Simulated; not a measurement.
# Ti2Sb2Eu, LDA: a self-consistent calculation at fixed positions

Program: an electronic-structure code (development build), plane waves with its own PAW datasets. The cell is a known structure type with other elements put in, at an estimated volume. It was generated, and needn't be a real material.

## Input

Lengths are in Å, energies in eV and positions fractional. Keys for the starting density, mixing and convergence are left out.

```yaml
crystal:
  lattice:
    - [4.6340449, 0.0, 0.0]
    - [-2.31702295, 4.01320124, 0.0]
    - [0.0, 0.0, 7.62372001]
  atoms:
    - { symbol: Ti, position: [0.3333, 0.6667, 0.6308], spin: 1, spin_axis: [0.0, 0.0, 1.0] }
    - { symbol: Ti, position: [0.6667, 0.3333, 0.3692], spin: -1, spin_axis: [0.0, 0.0, 1.0] }
    - { symbol: Sb, position: [0.6667, 0.3333, 0.7471] }
    - { symbol: Sb, position: [0.3333, 0.6667, 0.2529] }
    - { symbol: Eu, position: [0.0, 0.0, 0.0], spin: 7, spin_axis: [0.0, 0.0, 1.0] }
kpoints:
  mp_grid: { grid: [5, 5, 3], shift: [0.0, 0.0, 0.0] }
magnetization:
  noncollinear: true
  spin_orbit: false
scf:
  occupations: { method: fermi_dirac }
hamiltonian:
  pseudopotentials: { kind: paw }
  xc: lda
basis:
  ecutwfc: 420
```

## Result

- Free energy: -26139.9542 eV per cell, -5227.9908 eV per atom (its zero depends on the PAW datasets)
- Energy extrapolated to zero smearing: -26139.8113 eV per cell
- Valence electrons: 71
- k-points at the start of the run: 24
- Spin: spinor wavefunctions
- Total spin moment of the cell: about (0.0, 0.0, 8.2) μB

Electrons near each atom are the smooth valence density's integral over a sphere (radii in Å: Ti 1.40, Sb 1.40, Eu 1.40). The spheres may overlap, only waves up to 11 Å⁻¹ are summed, and the values aren't ionic charges. The spin moments are the program's own, under a smooth weight round each atom that overlaps its neighbours', so an atom can show some of a neighbour's spin and they needn't add up to the total.

| Atom | Electrons | Spin moment (x, y, z), μB |
|---|---|---|
| Ti 1 | 10.67 | 0.00, 0.00, 0.43 |
| Ti 2 | 10.67 | 0.00, 0.00, 0.43 |
| Sb 3 | 13.32 | 0.00, 0.00, -0.01 |
| Sb 4 | 13.32 | 0.00, 0.00, -0.01 |
| Eu 5 | 14.76 | 0.00, 0.00, 6.39 |

Long-wave Fourier components of the smooth valence density, as its integral over the cell times exp(-iG·r), in electrons:

| h k l | d, Å | Re | Im |
|---|---|---|---|
| 0 0 1 | 7.624 | -0.16 | 0.00 |
| 1 -1 0 | 4.013 | -7.79 | 0.00 |
| 1 0 0 | 4.013 | -7.76 | 0.00 |
| 0 1 0 | 4.013 | -7.76 | 0.00 |
| 0 0 2 | 3.812 | -10.8 | 0.00 |
| 1 -1 1 | 3.551 | 24.0 | 0.00 |
| 1 -1 -1 | 3.551 | 9.61 | 0.00 |
| 1 0 1 | 3.551 | 9.60 | 0.00 |
| 1 0 -1 | 3.551 | 24.0 | 0.00 |
| 0 1 1 | 3.551 | 24.0 | 0.00 |
| 0 1 -1 | 3.551 | 9.60 | 0.00 |
| 1 -1 2 | 2.764 | 28.9 | 0.00 |
| 1 -1 -2 | 2.764 | 6.65 | 0.00 |
| 1 0 2 | 2.764 | 6.63 | 0.00 |

This state isn't known to be the ground state.
